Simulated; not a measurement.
# Sb2Na4, PBEsol: a self-consistent calculation at fixed positions

Program: an electronic-structure code (development build), plane waves with its own PAW datasets. The cell is a known structure type with other elements put in, at an estimated volume. It was generated, and needn't be a real material.

## Input

Lengths are in Å, energies in eV and positions fractional. Keys for the starting density, mixing and convergence are left out.

```yaml
crystal:
  lattice:
    - [0.0, 4.551481, 0.0]
    - [4.551481, 0.0, 0.0]
    - [2.27574, 2.27574, -7.952961]
  atoms:
    - { symbol: Sb, position: [0.1322, 0.1322, 0.7356] }
    - { symbol: Na, position: [0.658, 0.658, 0.684] }
    - { symbol: Na, position: [0.3238, 0.3238, 0.3524] }
    - { symbol: Na, position: [0.5, 0.0, 0.0] }
    - { symbol: Na, position: [0.0, 0.5, 0.0] }
    - { symbol: Sb, position: [0.8549, 0.8549, 0.2902] }
kpoints:
  mp_grid: { grid: [4, 4, 3], shift: [0.5, 0.5, 0.5] }
magnetization:
  spin_polarized: false
scf:
  occupations: { method: cold, width: 0.0125 }
  lower_state_search: "off"
hamiltonian:
  pseudopotentials: { kind: paw }
  xc: pbesol
basis:
  ecutwfc: 420
```

## Result

- Free energy: -18720.3734 eV per cell, -3120.0622 eV per atom (its zero depends on the PAW datasets)
- Energy extrapolated to zero smearing: -18720.3736 eV per cell
- Valence electrons: 66
- k-points at the start of the run: 16
- Spin: not polarised

Electrons near each atom are the smooth valence density's integral over a sphere (radii in Å: Sb 1.40, Na 1.40). The spheres may overlap, only waves up to 11 Å⁻¹ are summed, and the values aren't ionic charges.

| Atom | Electrons |
|---|---|
| Sb 1 | 13.09 |
| Na 2 | 8.29 |
| Na 3 | 8.28 |
| Na 4 | 8.35 |
| Na 5 | 8.35 |
| Sb 6 | 13.04 |

Long-wave Fourier components of the smooth valence density, as its integral over the cell times exp(-iG·r), in electrons:

| h k l | d, Å | Re | Im |
|---|---|---|---|
| 0 0 1 | 7.953 | 3.66 | 1.38 |
| 0 1 1 | 4.376 | 7.38 | -0.16 |
| 1 0 1 | 4.376 | 7.38 | -0.16 |
| 0 1 0 | 4.376 | 7.37 | 0.16 |
| 1 0 0 | 4.376 | 7.37 | 0.16 |
| 0 0 2 | 3.977 | -12.6 | 4.94 |
| 0 1 2 | 3.454 | -3.05 | -0.31 |
| 1 0 2 | 3.454 | -3.05 | -0.31 |
| 0 1 -1 | 3.454 | -3.03 | 0.32 |
| 1 0 -1 | 3.454 | -3.03 | 0.32 |
| 1 1 1 | 3.218 | 18.6 | 0.00 |
| 1 -1 0 | 3.218 | 18.6 | 0.00 |
| 1 1 2 | 2.983 | -22.9 | 1.02 |
| 1 -1 1 | 2.983 | -22.9 | 1.01 |

This state isn't known to be the ground state.
